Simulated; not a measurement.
# Fe4C4O12, PBE +U: a self-consistent calculation at fixed positions

Program: an electronic-structure code (development build), plane waves with its own PAW datasets. The cell matches entry 9016599 of the Crystallography Open Database, at 1.024 times its volume per atom.

## Input

Lengths are in Å, energies in eV and positions fractional. Keys for the starting density, mixing and convergence are left out.

```yaml
crystal:
  lattice:
    - [0.0, 2.66203844, 9.60116876]
    - [4.61078144, 0.0, 0.0]
    - [0.0, -2.66203844, 4.80058438]
  atoms:
    - { symbol: Fe, position: [0.0, 0.0, 0.0], spin: 4.0 }
    - { symbol: Fe, position: [0.5, 0.5, 0.0], spin: 4.0 }
    - { symbol: Fe, position: [0.0, 0.5, 0.5], spin: -4.0 }
    - { symbol: Fe, position: [0.5, 0.0, 0.5], spin: -4.0 }
    - { symbol: C, position: [0.25, 0.0, 0.25] }
    - { symbol: C, position: [0.75, 0.5, 0.25] }
    - { symbol: C, position: [0.25, 0.5, 0.75] }
    - { symbol: C, position: [0.75, 0.0, 0.75] }
    - { symbol: O, position: [0.25, 0.2777, 0.25] }
    - { symbol: O, position: [0.75, 0.7777, 0.25] }
    - { symbol: O, position: [0.38885, 0.86115, 0.9723] }
    - { symbol: O, position: [0.88885, 0.36115, 0.9723] }
    - { symbol: O, position: [0.11115, 0.86115, 0.5277] }
    - { symbol: O, position: [0.61115, 0.36115, 0.5277] }
    - { symbol: O, position: [0.25, 0.2223, 0.75] }
    - { symbol: O, position: [0.75, 0.7223, 0.75] }
    - { symbol: O, position: [0.11115, 0.63885, 0.0277] }
    - { symbol: O, position: [0.61115, 0.13885, 0.0277] }
    - { symbol: O, position: [0.38885, 0.63885, 0.4723] }
    - { symbol: O, position: [0.88885, 0.13885, 0.4723] }
kpoints:
  mp_grid: { grid: [3, 4, 5], shift: [0.5, 0.0, 0.0] }
magnetization:
  spin_polarized: true
scf:
  occupations: { method: fermi_dirac, width: 0.052 }
hamiltonian:
  pseudopotentials: { kind: paw }
  xc: pbe
  hubbard:
    projectors: all-electron-ortho-atomic
    sites: [{ species: Fe, l: d, u_eff: 2.56 }]
basis:
  ecutwfc: 420
```

## Result

- Free energy: -25725.6755 eV per cell, -1286.2838 eV per atom (its zero depends on the PAW datasets)
- Energy extrapolated to zero smearing: -25725.6755 eV per cell
- Valence electrons: 152
- k-points at the start of the run: 31
- Spin: collinear
- Total spin moment of the cell: about 0.0 μB

Electrons near each atom are the smooth valence density's integral over a sphere (radii in Å: Fe 1.40, C 1.06, O 0.95). The spheres may overlap, only waves up to 11 Å⁻¹ are summed, and the values aren't ionic charges. The spin moments are the program's own, from other spheres that don't overlap.

| Atom | Electrons | Spin moment, μB |
|---|---|---|
| Fe 1 | 15.65 | 3.36 |
| Fe 2 | 15.65 | 3.36 |
| Fe 3 | 15.65 | -3.36 |
| Fe 4 | 15.65 | -3.36 |
| C 5 | 6.04 | 0.00 |
| C 6 | 6.04 | 0.00 |
| C 7 | 6.04 | 0.00 |
| C 8 | 6.04 | 0.00 |
| O 9 | 6.03 | 0.00 |
| O 10 | 6.03 | 0.00 |
| O 11 | 6.03 | 0.00 |
| O 12 | 6.03 | 0.00 |
| O 13 | 6.03 | 0.00 |
| O 14 | 6.03 | 0.00 |
| O 15 | 6.03 | 0.00 |
| O 16 | 6.03 | 0.00 |
| O 17 | 6.03 | 0.00 |
| O 18 | 6.03 | 0.00 |
| O 19 | 6.03 | 0.00 |
| O 20 | 6.03 | 0.00 |

Long-wave Fourier components of the smooth valence density, as its integral over the cell times exp(-iG·r), in electrons:

| h k l | d, Å | Re | Im |
|---|---|---|---|
| 1 1 0 | 3.848 | 0.06 | 0.00 |
| 1 -1 0 | 3.848 | -0.06 | 0.00 |
| 2 0 0 | 3.492 | 26.7 | 0.00 |
| 1 1 1 | 3.492 | 26.9 | 0.00 |
| 1 -1 1 | 3.492 | 26.9 | 0.00 |
| 2 0 2 | 2.674 | 60.2 | 0.00 |
| 3 1 1 | 2.674 | 60.2 | 0.00 |
| 3 -1 1 | 2.674 | 60.2 | 0.00 |
| 4 0 2 | 2.400 | -11.6 | 0.00 |
| 3 1 2 | 2.336 | 0.37 | 0.00 |
| 3 -1 2 | 2.336 | -0.37 | 0.00 |
| 1 1 -1 | 2.305 | 25.0 | 0.00 |
| 1 -1 -1 | 2.305 | 25.0 | 0.00 |
| 0 2 0 | 2.305 | 25.2 | 0.00 |

This state isn't known to be the ground state.
